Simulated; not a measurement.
# Ba3Si2Ge2, a composed functional: a self-consistent calculation at fixed positions

Program: an electronic-structure code (development build), plane waves with its own PAW datasets. The cell is a known structure type with other elements put in, at an estimated volume, with no exact symmetry. It was generated, and needn't be a real material.

## Input

Lengths are in Å, energies in eV and positions fractional. Keys for the starting density, mixing and convergence are left out.

```yaml
crystal:
  lattice:
    - [-0.16770895, -0.01252975, 5.13038099]
    - [4.31911033, 0.0511576, -0.13876181]
    - [2.36248068, 10.2557923, -2.65870092]
  atoms:
    - { symbol: Ba, position: [0.981153, 0.44349, 0.012771] }
    - { symbol: Si, position: [0.361626, 0.600544, 0.756317] }
    - { symbol: Si, position: [0.698261, 0.340234, 0.278613] }
    - { symbol: Ge, position: [0.480932, 0.976072, 0.905637] }
    - { symbol: Ge, position: [0.564977, 0.89012, 0.113723] }
    - { symbol: Ba, position: [0.217029, 0.828611, 0.389845] }
    - { symbol: Ba, position: [0.787141, 0.143022, 0.670534] }
kpoints:
  mp_grid: { grid: [4, 4, 2], shift: [0.0, 0.0, 0.0] }
magnetization:
  spin_polarized: false
scf:
  occupations: { method: gaussian, width: 0.0107 }
  lower_state_search: "off"
hamiltonian:
  pseudopotentials: { kind: paw }
  xc:
    exchange: { pbe: { weight: 1.0, kappa: 1.213, mu: 0.2519 } }
    correlation: lda
basis:
  ecutwfc: 420
```

## Result

- Free energy: -28179.1233 eV per cell, -4025.5890 eV per atom (its zero depends on the PAW datasets)
- Energy extrapolated to zero smearing: -28179.1232 eV per cell
- Valence electrons: 66
- k-points at the start of the run: 20
- Spin: not polarised

Electrons near each atom are the smooth valence density's integral over a sphere (radii in Å: Ba 1.40, Si 1.40, Ge 1.40). The spheres may overlap, only waves up to 11 Å⁻¹ are summed, and the values aren't ionic charges.

| Atom | Electrons |
|---|---|
| Ba 1 | 7.43 |
| Si 2 | 3.17 |
| Si 3 | 3.07 |
| Ge 4 | 13.26 |
| Ge 5 | 13.17 |
| Ba 6 | 7.39 |
| Ba 7 | 7.43 |

Long-wave Fourier components of the smooth valence density, as its integral over the cell times exp(-iG·r), in electrons:

| h k l | d, Å | Re | Im |
|---|---|---|---|
| 0 0 1 | 10.222 | 18.7 | 0.18 |
| 0 0 2 | 5.111 | 4.92 | 0.31 |
| 1 0 -1 | 4.973 | -12.5 | 4.88 |
| 1 0 0 | 4.964 | -16.3 | 4.58 |
| 0 1 1 | 4.239 | 14.7 | 5.40 |
| 0 1 0 | 4.199 | 17.9 | 7.00 |
| 1 0 -2 | 4.102 | -13.5 | -1.98 |
| 1 0 1 | 4.087 | -13.7 | 3.77 |
| 0 1 2 | 3.682 | 0.59 | 4.71 |
| 0 1 -1 | 3.606 | 1.30 | 2.42 |
| 1 -1 -1 | 3.409 | -11.0 | 10.6 |
| 0 0 3 | 3.407 | 3.44 | -3.91 |
| 1 -1 -2 | 3.254 | -21.1 | 5.22 |
| 1 -1 0 | 3.214 | -24.8 | 11.2 |

This state isn't known to be the ground state.
